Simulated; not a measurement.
# F8Li4Cs4, a composed functional: a self-consistent calculation at fixed positions

Program: an electronic-structure code (development build), plane waves with its own PAW datasets. The cell is strained, with displaced atoms. It was generated, and needn't be a real material.

## Input

Lengths are in Å, energies in eV and positions fractional. Keys for the starting density, mixing and convergence are left out.

```yaml
crystal:
  lattice:
    - [6.043792, -0.224138, -0.084435]
    - [3.238948, -5.701711, -0.187322]
    - [0.2312, -0.208236, -8.041177]
  atoms:
    - { symbol: F, position: [0.656607, 0.679266, 0.745543] }
    - { symbol: F, position: [0.347398, 0.330604, 0.244709] }
    - { symbol: Li, position: [0.453756, 0.585714, 0.641126] }
    - { symbol: Li, position: [0.961814, 0.580315, 0.861277] }
    - { symbol: Li, position: [0.538874, 0.41437, 0.362917] }
    - { symbol: Li, position: [0.03642, 0.429744, 0.139026] }
    - { symbol: Cs, position: [0.660226, 0.182565, 0.922843] }
    - { symbol: Cs, position: [0.168093, 0.176411, 0.571544] }
    - { symbol: Cs, position: [0.346673, 0.819837, 0.068857] }
    - { symbol: Cs, position: [0.847106, 0.819801, 0.419904] }
    - { symbol: F, position: [0.157696, 0.70238, 0.749155] }
    - { symbol: F, position: [0.845302, 0.306528, 0.246997] }
    - { symbol: F, position: [0.591619, 0.297243, 0.575476] }
    - { symbol: F, position: [0.114937, 0.290644, 0.925053] }
    - { symbol: F, position: [0.407063, 0.703321, 0.4211] }
    - { symbol: F, position: [0.892085, 0.699705, 0.076371] }
kpoints:
  mp_grid: { grid: [4, 3, 3], shift: [0.0, 0.5, 0.5] }
magnetization:
  spin_polarized: false
scf:
  occupations: { method: cold, width: 0.1312 }
  lower_state_search: "off"
hamiltonian:
  pseudopotentials: { kind: paw }
  xc: { exchange: r2scan, correlation: pbesol }
basis:
  ecutwfc: 500
```

## Result

- Free energy: -30121.0990 eV per cell, -1882.5687 eV per atom (its zero depends on the PAW datasets)
- Energy extrapolated to zero smearing: -30121.0990 eV per cell
- Valence electrons: 104
- k-points at the start of the run: 19
- Spin: not polarised

Electrons near each atom are the smooth valence density's integral over a sphere (radii in Å: F 0.96, Li 1.40, Cs 1.40). The spheres may overlap, only waves up to 11 Å⁻¹ are summed, and the values aren't ionic charges.

| Atom | Electrons |
|---|---|
| F 1 | 6.75 |
| F 2 | 6.76 |
| Li 3 | 4.89 |
| Li 4 | 4.65 |
| Li 5 | 4.92 |
| Li 6 | 5.28 |
| Cs 7 | 6.71 |
| Cs 8 | 6.71 |
| Cs 9 | 6.71 |
| Cs 10 | 6.71 |
| F 11 | 6.76 |
| F 12 | 6.75 |
| F 13 | 6.79 |
| F 14 | 6.79 |
| F 15 | 6.79 |
| F 16 | 6.81 |

Long-wave Fourier components of the smooth valence density, as its integral over the cell times exp(-iG·r), in electrons:

| h k l | d, Å | Re | Im |
|---|---|---|---|
| 0 0 1 | 8.030 | 0.32 | -0.17 |
| 0 1 0 | 5.573 | -16.0 | 0.36 |
| 1 1 0 | 5.473 | 0.86 | 0.15 |
| 1 0 0 | 5.144 | -1.28 | -0.49 |
| 0 1 1 | 4.689 | -7.11 | 0.65 |
| 1 1 1 | 4.655 | -13.2 | -0.10 |
| 0 1 -1 | 4.475 | 6.91 | -1.29 |
| 1 1 -1 | 4.400 | -14.8 | -0.40 |
| 1 0 1 | 4.353 | 14.8 | -0.39 |
| 1 0 -1 | 4.310 | 13.1 | 0.39 |
| 0 0 2 | 4.015 | -1.13 | -0.39 |
| 0 1 2 | 3.337 | 10.1 | 0.16 |
| 1 1 2 | 3.335 | -2.44 | 0.30 |
| 1 2 0 | 3.272 | 1.98 | -0.59 |

This state isn't known to be the ground state.
